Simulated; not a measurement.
# Pr7Hg7, a composed functional: a self-consistent calculation at fixed positions

Program: an electronic-structure code (development build), plane waves with its own PAW datasets. The cell is a slab in vacuum. It was generated, and needn't be a real material.

## Input

Lengths are in Å, energies in eV and positions fractional. Keys for the starting density, mixing and convergence are left out.

```yaml
crystal:
  lattice:
    - [5.280163, 0.0, 0.0]
    - [0.020064, -3.737204, 0.0]
    - [0.0, 0.0, 32.80159468]
  atoms:
    - { symbol: Pr, position: [0.719447, 0.5427, 0.25913374] }
    - { symbol: Pr, position: [0.244165, 0.466643, 0.34724588] }
    - { symbol: Pr, position: [0.74262, 0.519209, 0.42339544] }
    - { symbol: Pr, position: [0.264623, 0.517634, 0.50595949] }
    - { symbol: Pr, position: [0.750543, 0.498389, 0.58275668] }
    - { symbol: Pr, position: [0.219506, 0.479736, 0.6652375] }
    - { symbol: Pr, position: [0.772285, 0.460854, 0.74086626] }
    - { symbol: Hg, position: [0.278453, 0.970747, 0.26521452] }
    - { symbol: Hg, position: [0.748023, 0.973418, 0.34324831] }
    - { symbol: Hg, position: [0.253612, 0.000252, 0.42504979] }
    - { symbol: Hg, position: [0.764778, 0.035109, 0.50434477] }
    - { symbol: Hg, position: [0.246824, 0.002077, 0.58598058] }
    - { symbol: Hg, position: [0.753708, 0.015599, 0.66499494] }
    - { symbol: Hg, position: [0.256784, 0.008754, 0.74016789] }
kpoints:
  mp_grid: { grid: [4, 5, 1], shift: [0.0, 0.5, 0.0] }
magnetization:
  spin_polarized: false
scf:
  occupations: { method: fermi_dirac }
  lower_state_search: "off"
hamiltonian:
  pseudopotentials: { kind: paw }
  xc: { exchange: slater, correlation: vwn5 }
efield:
  axis: 3
  dipole_correction: true
basis:
  ecutwfc: 420
```

## Result

- Free energy: -141932.9018 eV per cell, -10138.0644 eV per atom (its zero depends on the PAW datasets)
- Energy extrapolated to zero smearing: -141931.1513 eV per cell
- Valence electrons: 231
- k-points at the start of the run: 11
- Spin: not polarised

Electrons near each atom are the smooth valence density's integral over a sphere (radii in Å: Pr 1.40, Hg 1.40). The spheres may overlap, only waves up to 11 Å⁻¹ are summed, and the values aren't ionic charges.

| Atom | Electrons |
|---|---|
| Pr 1 | 10.44 |
| Pr 2 | 10.45 |
| Pr 3 | 10.45 |
| Pr 4 | 10.45 |
| Pr 5 | 10.45 |
| Pr 6 | 10.49 |
| Pr 7 | 10.46 |
| Hg 8 | 18.69 |
| Hg 9 | 18.71 |
| Hg 10 | 18.74 |
| Hg 11 | 18.73 |
| Hg 12 | 18.73 |
| Hg 13 | 18.76 |
| Hg 14 | 18.70 |

Long-wave Fourier components of the smooth valence density, as its integral over the cell times exp(-iG·r), in electrons:

| h k l | d, Å | Re | Im |
|---|---|---|---|
| 0 0 1 | 32.802 | -130 | 3.82 |
| 0 0 2 | 16.401 | -24.7 | -0.96 |
| 0 0 3 | 10.934 | 40.2 | -2.98 |
| 0 0 4 | 8.200 | 23.9 | 1.59 |
| 0 0 5 | 6.560 | -20.0 | 1.57 |
| 0 0 6 | 5.467 | -23.6 | -2.17 |
| 1 0 0 | 5.280 | -1.65 | -7.60 |
| 1 0 1 | 5.213 | -0.55 | 7.00 |
| 1 0 -1 | 5.213 | -1.71 | -8.62 |
| 1 0 2 | 5.026 | 3.86 | 3.93 |
| 1 0 -2 | 5.026 | 2.99 | 11.2 |
| 1 0 3 | 4.755 | 0.33 | 0.08 |
| 1 0 -3 | 4.755 | 0.95 | 7.83 |
| 0 0 7 | 4.686 | 9.70 | 1.75 |

This state isn't known to be the ground state.
